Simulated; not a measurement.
# Ru5Dy, PBE: a self-consistent calculation at fixed positions

Program: an electronic-structure code (development build), plane waves with its own PAW datasets. The cell is a known structure type with other elements put in, at an estimated volume. It was generated, and needn't be a real material.

## Input

Lengths are in Å, energies in eV and positions fractional. Keys for the starting density, mixing and convergence are left out.

```yaml
crystal:
  lattice:
    - [2.564794, 4.442349, 0.0]
    - [-2.564794, 4.442349, 0.0]
    - [0.0, 0.0, 4.28197]
  atoms:
    - { symbol: Ru, position: [0.3333, 0.3334, 0.0] }
    - { symbol: Ru, position: [0.6666, 0.6667, 0.0] }
    - { symbol: Dy, position: [0.0, 0.0, 0.0] }
    - { symbol: Ru, position: [0.5, 0.5, 0.5] }
    - { symbol: Ru, position: [0.5, 0.0, 0.5] }
    - { symbol: Ru, position: [0.0, 0.5, 0.5] }
kpoints:
  mp_grid: { grid: [4, 4, 4], shift: [0.0, 0.0, 0.5] }
magnetization:
  spin_polarized: false
scf:
  occupations: { method: fermi_dirac }
  lower_state_search: "off"
hamiltonian:
  pseudopotentials: { kind: paw }
  xc: pbe
basis:
  ecutwfc: 420
```

## Result

- Free energy: -39994.2648 eV per cell, -6665.7108 eV per atom (its zero depends on the PAW datasets)
- Energy extrapolated to zero smearing: -39993.8089 eV per cell
- Valence electrons: 100
- k-points at the start of the run: 14
- Spin: not polarised

Electrons near each atom are the smooth valence density's integral over a sphere (radii in Å: Ru 1.40, Dy 1.40). The spheres may overlap, only waves up to 11 Å⁻¹ are summed, and the values aren't ionic charges.

| Atom | Electrons |
|---|---|
| Ru 1 | 15.36 |
| Ru 2 | 15.36 |
| Dy 3 | 17.98 |
| Ru 4 | 15.45 |
| Ru 5 | 15.46 |
| Ru 6 | 15.46 |

Long-wave Fourier components of the smooth valence density, as its integral over the cell times exp(-iG·r), in electrons:

| h k l | d, Å | Re | Im |
|---|---|---|---|
| 0 1 0 | 4.442 | -9.25 | 0.00 |
| 1 0 0 | 4.442 | -9.25 | 0.00 |
| 1 1 0 | 4.442 | -9.25 | 0.00 |
| 0 0 1 | 4.282 | 3.23 | 0.00 |
| 0 1 1 | 3.083 | 12.9 | 0.00 |
| 0 1 -1 | 3.083 | 12.9 | 0.00 |
| 1 0 1 | 3.083 | 12.9 | 0.00 |
| 1 0 -1 | 3.083 | 12.9 | 0.00 |
| 1 1 1 | 3.083 | 12.9 | 0.00 |
| 1 1 -1 | 3.083 | 12.9 | 0.00 |
| 1 -1 0 | 2.565 | 19.3 | 0.01 |
| 1 2 0 | 2.565 | 19.3 | -0.01 |
| 2 1 0 | 2.565 | 19.3 | 0.01 |
| 0 2 0 | 2.221 | 23.2 | 0.00 |

This state isn't known to be the ground state.
